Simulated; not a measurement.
# CrFeZn, LDA: a self-consistent calculation at fixed positions

Program: an electronic-structure code (development build), plane waves with its own PAW datasets. The cell is a known structure type with other elements put in, at an estimated volume. It was generated, and needn't be a real material.

## Input

Lengths are in Å, energies in eV and positions fractional. Keys for the starting density, mixing and convergence are left out.

```yaml
crystal:
  lattice:
    - [2.54958951, 0.0, 0.0]
    - [-1.27479475, 2.20800928, 0.0]
    - [0.0, 0.0, 6.24506652]
  atoms:
    - { symbol: Cr, position: [0.0, 0.0, 0.0], spin: 2.45, spin_axis: [-0.02846, -0.03069, -0.99912] }
    - { symbol: Fe, position: [0.333333333, 0.666666667, 0.333333333], spin: 3.26, spin_axis: [-0.55316, -0.77796, 0.29796] }
    - { symbol: Zn, position: [0.666666667, 0.333333333, 0.666666667] }
kpoints:
  mp_grid: { grid: [8, 8, 3], shift: [0.0, 0.0, 0.0] }
magnetization:
  noncollinear: true
  spin_orbit: false
scf:
  occupations: { method: fermi_dirac }
hamiltonian:
  pseudopotentials: { kind: paw }
  xc: lda
basis:
  ecutwfc: 420
```

## Result

The moments were held by a constraint that the input above leaves out: spin_locking {"lock_directions": true}.

- Free energy: -10988.6883 eV per cell, -3662.8961 eV per atom (its zero depends on the PAW datasets)
- Energy extrapolated to zero smearing: -10988.6328 eV per cell
- Valence electrons: 42
- k-points at the start of the run: 25
- Spin: spinor wavefunctions, with every site's spin moment under 0.01 μB

Electrons near each atom are the smooth valence density's integral over a sphere (radii in Å: Cr 1.40, Fe 1.40, Zn 1.40). The spheres may overlap, only waves up to 11 Å⁻¹ are summed, and the values aren't ionic charges.

| Atom | Electrons |
|---|---|
| Cr 1 | 13.84 |
| Fe 2 | 16.01 |
| Zn 3 | 11.85 |

Long-wave Fourier components of the smooth valence density, as its integral over the cell times exp(-iG·r), in electrons:

| h k l | d, Å | Re | Im |
|---|---|---|---|
| 0 0 1 | 6.245 | -0.16 | -3.30 |
| 0 0 2 | 3.123 | -0.52 | 2.68 |
| 0 1 0 | 2.208 | -0.78 | 1.97 |
| 1 0 0 | 2.208 | -0.78 | -1.97 |
| 1 -1 0 | 2.208 | -0.78 | 1.97 |
| 0 1 1 | 2.082 | 22.0 | 0.00 |
| 0 1 -1 | 2.082 | -0.82 | -1.82 |
| 1 0 1 | 2.082 | -0.82 | 1.82 |
| 1 0 -1 | 2.082 | 22.0 | 0.00 |
| 1 -1 1 | 2.082 | 22.0 | 0.00 |
| 1 -1 -1 | 2.082 | -0.82 | -1.82 |
| 0 0 3 | 2.082 | 22.1 | 0.02 |
| 0 1 2 | 1.803 | -0.81 | -1.50 |
| 0 1 -2 | 1.803 | 19.0 | 0.01 |
